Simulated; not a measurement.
# In2Zr4N2, a composed functional: a self-consistent calculation at fixed positions

Program: an electronic-structure code (development build), plane waves with its own PAW datasets. The cell is a known structure type with other elements put in, then strained and with its atoms displaced. It was generated, and needn't be a real material.

## Input

Lengths are in Å, energies in eV and positions fractional. Keys for the starting density, mixing and convergence are left out.

```yaml
crystal:
  lattice:
    - [3.3164, 0.006659, 0.004418]
    - [1.639154, -9.213192, 0.059941]
    - [-0.006216, 0.028397, -4.56697]
  atoms:
    - { symbol: In, position: [0.989106, 0.935328, 0.755147] }
    - { symbol: In, position: [0.955083, 0.079494, 0.274928] }
    - { symbol: Zr, position: [0.19553, 0.564126, 0.77302] }
    - { symbol: Zr, position: [0.80931, 0.428947, 0.235407] }
    - { symbol: "N", position: [0.803497, 0.404576, 0.769597] }
    - { symbol: "N", position: [0.190223, 0.604228, 0.241038] }
    - { symbol: Zr, position: [0.36249, 0.238269, 0.786669] }
    - { symbol: Zr, position: [0.635186, 0.753405, 0.244264] }
kpoints:
  mp_grid: { grid: [6, 2, 4], shift: [0.5, 0.5, 0.5] }
magnetization:
  spin_polarized: false
scf:
  occupations: { method: fermi_dirac }
  lower_state_search: "off"
hamiltonian:
  pseudopotentials: { kind: paw }
  xc: { exchange: r2scan, correlation: pbe }
basis:
  ecutwfc: 500
```

## Result

- Free energy: -28779.0592 eV per cell, -3597.3824 eV per atom (its zero depends on the PAW datasets)
- Energy extrapolated to zero smearing: -28778.9840 eV per cell
- Valence electrons: 84
- k-points at the start of the run: 24
- Spin: not polarised

Electrons near each atom are the smooth valence density's integral over a sphere (radii in Å: In 1.40, Zr 1.40, N 1.02). The spheres may overlap, only waves up to 11 Å⁻¹ are summed, and the values aren't ionic charges.

| Atom | Electrons |
|---|---|
| In 1 | 11.65 |
| In 2 | 11.67 |
| Zr 3 | 10.35 |
| Zr 4 | 10.31 |
| N 5 | 5.08 |
| N 6 | 5.08 |
| Zr 7 | 10.10 |
| Zr 8 | 10.16 |

Long-wave Fourier components of the smooth valence density, as its integral over the cell times exp(-iG·r), in electrons:

| h k l | d, Å | Re | Im |
|---|---|---|---|
| 0 1 0 | 9.216 | -4.96 | -1.22 |
| 0 2 0 | 4.608 | 9.26 | -1.70 |
| 0 0 1 | 4.567 | 3.86 | -0.15 |
| 0 1 -1 | 4.112 | -8.84 | -1.40 |
| 0 1 1 | 4.072 | 2.31 | -0.02 |
| 1 0 0 | 3.266 | 14.6 | 2.77 |
| 0 2 -1 | 3.264 | 7.73 | -1.15 |
| 1 1 0 | 3.262 | 7.80 | 1.62 |
| 0 2 1 | 3.224 | -9.63 | 3.29 |
| 0 3 0 | 3.072 | 0.15 | -1.01 |
| 1 -1 0 | 2.923 | 7.01 | 2.64 |
| 1 2 0 | 2.913 | 6.39 | 1.28 |
| 1 1 -1 | 2.660 | 13.0 | 1.70 |
| 1 0 -1 | 2.657 | -13.5 | -1.28 |

This state isn't known to be the ground state.
